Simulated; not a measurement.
# HgAg2I4, a composed functional: a self-consistent calculation at fixed positions

Program: an electronic-structure code (development build), plane waves with its own PAW datasets. The cell matches entry 1509816 of the Crystallography Open Database, at 1.048 times its volume per atom.

## Input

Lengths are in Å, energies in eV and positions fractional. Keys for the starting density, mixing and convergence are left out.

```yaml
crystal:
  lattice:
    - [0.0, 6.41636, 0.0]
    - [6.41636, 0.0, 0.0]
    - [3.20818, 3.20818, -6.415852]
  atoms:
    - { symbol: Hg, position: [0.0, 0.0, 0.0] }
    - { symbol: Ag, position: [0.5, 0.5, 0.0] }
    - { symbol: I, position: [0.37, 0.39, 0.74] }
    - { symbol: I, position: [0.61, 0.11, 0.26] }
    - { symbol: I, position: [0.89, 0.87, 0.74] }
    - { symbol: I, position: [0.13, 0.63, 0.26] }
    - { symbol: Ag, position: [0.75, 0.25, 0.5] }
kpoints:
  mp_grid: { grid: [3, 3, 3], shift: [0.0, 0.0, 0.5] }
magnetization:
  spin_polarized: false
scf:
  occupations: { method: fermi_dirac }
  lower_state_search: "off"
hamiltonian:
  pseudopotentials: { kind: paw }
  xc:
    exchange: { pbe: { weight: 1.0, kappa: 1.189, mu: 0.2372 } }
    correlation: pbesol
basis:
  ecutwfc: 420
```

## Result

- Free energy: -59293.2138 eV per cell, -8470.4591 eV per atom (its zero depends on the PAW datasets)
- Energy extrapolated to zero smearing: -59293.2138 eV per cell
- Valence electrons: 126
- k-points at the start of the run: 6
- Spin: not polarised

Electrons near each atom are the smooth valence density's integral over a sphere (radii in Å: Hg 1.40, Ag 1.40, I 1.40). The spheres may overlap, only waves up to 11 Å⁻¹ are summed, and the values aren't ionic charges.

| Atom | Electrons |
|---|---|
| Hg 1 | 18.55 |
| Ag 2 | 18.00 |
| I 3 | 15.12 |
| I 4 | 15.12 |
| I 5 | 15.12 |
| I 6 | 15.12 |
| Ag 7 | 18.00 |

Long-wave Fourier components of the smooth valence density, as its integral over the cell times exp(-iG·r), in electrons:

| h k l | d, Å | Re | Im |
|---|---|---|---|
| 0 0 1 | 6.416 | 14.0 | 0.00 |
| 0 1 0 | 5.739 | 0.48 | -14.1 |
| 0 1 1 | 5.739 | 0.48 | 14.1 |
| 1 0 0 | 5.739 | 0.48 | 14.1 |
| 1 0 1 | 5.739 | 0.48 | -14.1 |
| 1 1 1 | 4.537 | 15.6 | 0.00 |
| 1 -1 0 | 4.537 | 15.6 | 0.00 |
| 1 1 0 | 3.704 | 43.2 | 47.1 |
| 1 1 2 | 3.704 | 43.2 | -47.1 |
| 1 -1 1 | 3.704 | 43.2 | 47.1 |
| 1 -1 -1 | 3.704 | 43.2 | -47.1 |
| 0 1 2 | 3.559 | -0.02 | -15.8 |
| 0 1 -1 | 3.559 | -0.02 | 15.8 |
| 1 0 2 | 3.559 | -0.02 | 15.8 |

This state isn't known to be the ground state.
